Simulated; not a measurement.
# Li4S2O8, PBE: a self-consistent calculation at fixed positions

Program: an electronic-structure code (development build), plane waves with its own PAW datasets. The cell is disordered. It was generated, and needn't be a real material.

## Input

Lengths are in Å, energies in eV and positions fractional. Keys for the starting density, mixing and convergence are left out.

```yaml
crystal:
  lattice:
    - [5.436361, 0.155937, 0.583851]
    - [-0.222395, 4.301909, 0.201958]
    - [-0.199566, -0.027185, 5.704592]
  atoms:
    - { symbol: Li, position: [0.332829, 0.999886, 0.211832] }
    - { symbol: Li, position: [0.17292, 0.479614, 0.396197] }
    - { symbol: Li, position: [0.524521, 0.909145, 0.616594] }
    - { symbol: Li, position: [0.746694, 0.273145, 0.293067] }
    - { symbol: S, position: [0.609436, 0.661672, 0.013176] }
    - { symbol: S, position: [0.86233, 0.571785, 0.700331] }
    - { symbol: O, position: [0.883192, 0.784127, 0.274466] }
    - { symbol: O, position: [0.037284, 0.486954, 0.005709] }
    - { symbol: O, position: [0.12832, 0.892905, 0.595902] }
    - { symbol: O, position: [0.866103, 0.022587, 0.981252] }
    - { symbol: O, position: [0.292064, 0.516973, 0.750891] }
    - { symbol: O, position: [0.07587, 0.210123, 0.77013] }
    - { symbol: O, position: [0.155433, 0.854687, 0.902729] }
    - { symbol: O, position: [0.475231, 0.24511, 0.88946] }
kpoints:
  mp_grid: { grid: [4, 4, 3], shift: [0.0, 0.0, 0.5] }
magnetization:
  spin_polarized: false
scf:
  occupations: { method: fermi_dirac, width: 0.0292 }
  lower_state_search: "off"
hamiltonian:
  pseudopotentials: { kind: paw }
  xc: pbe
basis:
  ecutwfc: 420
```

## Result

- Free energy: -7131.0427 eV per cell, -509.3602 eV per atom (its zero depends on the PAW datasets)
- Energy extrapolated to zero smearing: -7131.0305 eV per cell
- Valence electrons: 72
- k-points at the start of the run: 26
- Spin: not polarised

Electrons near each atom are the smooth valence density's integral over a sphere (radii in Å: Li 1.40, S 1.32, O 0.95). The spheres may overlap, only waves up to 11 Å⁻¹ are summed, and the values aren't ionic charges.

| Atom | Electrons |
|---|---|
| Li 1 | 2.86 |
| Li 2 | 2.92 |
| Li 3 | 2.95 |
| Li 4 | 2.85 |
| S 5 | 5.34 |
| S 6 | 5.43 |
| O 7 | 5.43 |
| O 8 | 5.46 |
| O 9 | 5.51 |
| O 10 | 5.46 |
| O 11 | 5.47 |
| O 12 | 5.51 |
| O 13 | 5.46 |
| O 14 | 5.45 |

Long-wave Fourier components of the smooth valence density, as the integral over the cell of the density times exp(-iG·r), in electrons:

| h k l | d, Å | Re | Im |
|---|---|---|---|
| 0 0 1 | 5.688 | 14.4 | 15.0 |
| 1 0 0 | 5.455 | 14.6 | -5.47 |
| 0 1 0 | 4.307 | 0.50 | 5.51 |
| 1 0 1 | 4.088 | 11.9 | 3.68 |
| 1 0 -1 | 3.801 | -10.5 | 1.20 |
| 0 1 1 | 3.511 | 3.58 | -5.20 |
| 1 -1 0 | 3.416 | 2.37 | -4.00 |
| 0 1 -1 | 3.361 | -4.56 | -1.70 |
| 1 1 0 | 3.346 | 0.62 | 5.82 |
| 1 1 1 | 2.990 | 1.88 | 6.77 |
| 1 -1 1 | 2.941 | -1.00 | 3.02 |
| 1 -1 -1 | 2.916 | 3.25 | 0.09 |
| 0 0 2 | 2.844 | -2.19 | 5.10 |
| 1 1 -1 | 2.789 | -1.33 | -1.34 |

This state isn't known to be the ground state.
